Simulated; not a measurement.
# Ce2Cu2Ga6, PBE: a self-consistent calculation at fixed positions

Program: an electronic-structure code (development build), plane waves with its own PAW datasets. The cell is a known structure type with other elements put in, at an estimated volume. It was generated, and needn't be a real material.

## Input

Lengths are in Å, energies in eV and positions fractional. Keys for the starting density, mixing and convergence are left out.

```yaml
crystal:
  lattice:
    - [0.0, 4.20036272, 0.0]
    - [8.40072543, 0.0, 0.0]
    - [2.10018136, 2.10018136, -5.37037668]
  atoms:
    - { symbol: Ce, position: [0.11609, 0.058045, 0.76782], spin: 1.0 }
    - { symbol: Ce, position: [0.11609, 0.558045, 0.76782], spin: -1.0 }
    - { symbol: Cu, position: [0.5141, 0.25705, 0.9718], spin: 1.0 }
    - { symbol: Cu, position: [0.5141, 0.75705, 0.9718], spin: -1.0 }
    - { symbol: Ga, position: [0.86627, 0.183135, 0.26746] }
    - { symbol: Ga, position: [0.86627, 0.683135, 0.26746] }
    - { symbol: Ga, position: [0.36627, 0.433135, 0.26746] }
    - { symbol: Ga, position: [0.36627, 0.933135, 0.26746] }
    - { symbol: Ga, position: [0.7359, 0.36795, 0.5282] }
    - { symbol: Ga, position: [0.7359, 0.86795, 0.5282] }
kpoints:
  mp_grid: { grid: [5, 3, 4], shift: [0.5, 0.5, 0.5] }
magnetization:
  spin_polarized: true
scf:
  occupations: { method: fermi_dirac }
hamiltonian:
  pseudopotentials: { kind: paw }
  xc: pbe
basis:
  ecutwfc: 420
```

## Result

- Free energy: -49104.0961 eV per cell, -4910.4096 eV per atom (its zero depends on the PAW datasets)
- Energy extrapolated to zero smearing: -49103.8469 eV per cell
- Valence electrons: 140
- k-points at the start of the run: 30
- Spin: collinear
- Total spin moment of the cell: about 0.0 μB

Electrons near each atom are the smooth valence density's integral over a sphere (radii in Å: Ce 1.40, Cu 1.40, Ga 1.40). The spheres may overlap, only waves up to 11 Å⁻¹ are summed, and the values aren't ionic charges. The spin moments are the program's own, from other spheres that don't overlap.

| Atom | Electrons | Spin moment, μB |
|---|---|---|
| Ce 1 | 9.27 | 0.73 |
| Ce 2 | 9.27 | -0.73 |
| Cu 3 | 18.72 | 0.00 |
| Cu 4 | 18.72 | 0.00 |
| Ga 5 | 12.16 | 0.00 |
| Ga 6 | 12.16 | 0.00 |
| Ga 7 | 12.16 | 0.00 |
| Ga 8 | 12.16 | 0.00 |
| Ga 9 | 12.40 | 0.00 |
| Ga 10 | 12.40 | 0.00 |

Long-wave Fourier components of the smooth valence density, as its integral over the cell times exp(-iG·r), in electrons:

| h k l | d, Å | Re | Im |
|---|---|---|---|
| 0 0 1 | 5.370 | 8.70 | -18.0 |
| 1 0 0 | 3.912 | -24.2 | 14.7 |
| 1 0 1 | 3.912 | -24.2 | -14.7 |
| 0 2 1 | 3.912 | -24.2 | -14.7 |
| 0 2 0 | 3.912 | -24.2 | 14.7 |
| 1 2 1 | 2.970 | 19.7 | 0.00 |
| 1 -2 0 | 2.970 | 19.7 | 0.00 |
| 1 0 2 | 2.725 | -26.7 | 15.5 |
| 1 0 -1 | 2.725 | -26.7 | -15.5 |
| 0 2 2 | 2.725 | -26.7 | 15.5 |
| 0 2 -1 | 2.725 | -26.7 | -15.5 |
| 0 0 2 | 2.685 | 1.53 | 12.7 |
| 1 2 2 | 2.599 | 14.6 | 47.7 |
| 1 -2 -1 | 2.599 | 14.6 | -47.7 |

This state isn't known to be the ground state. An open f shell has many self-consistent states, and a run often ends in a higher one.
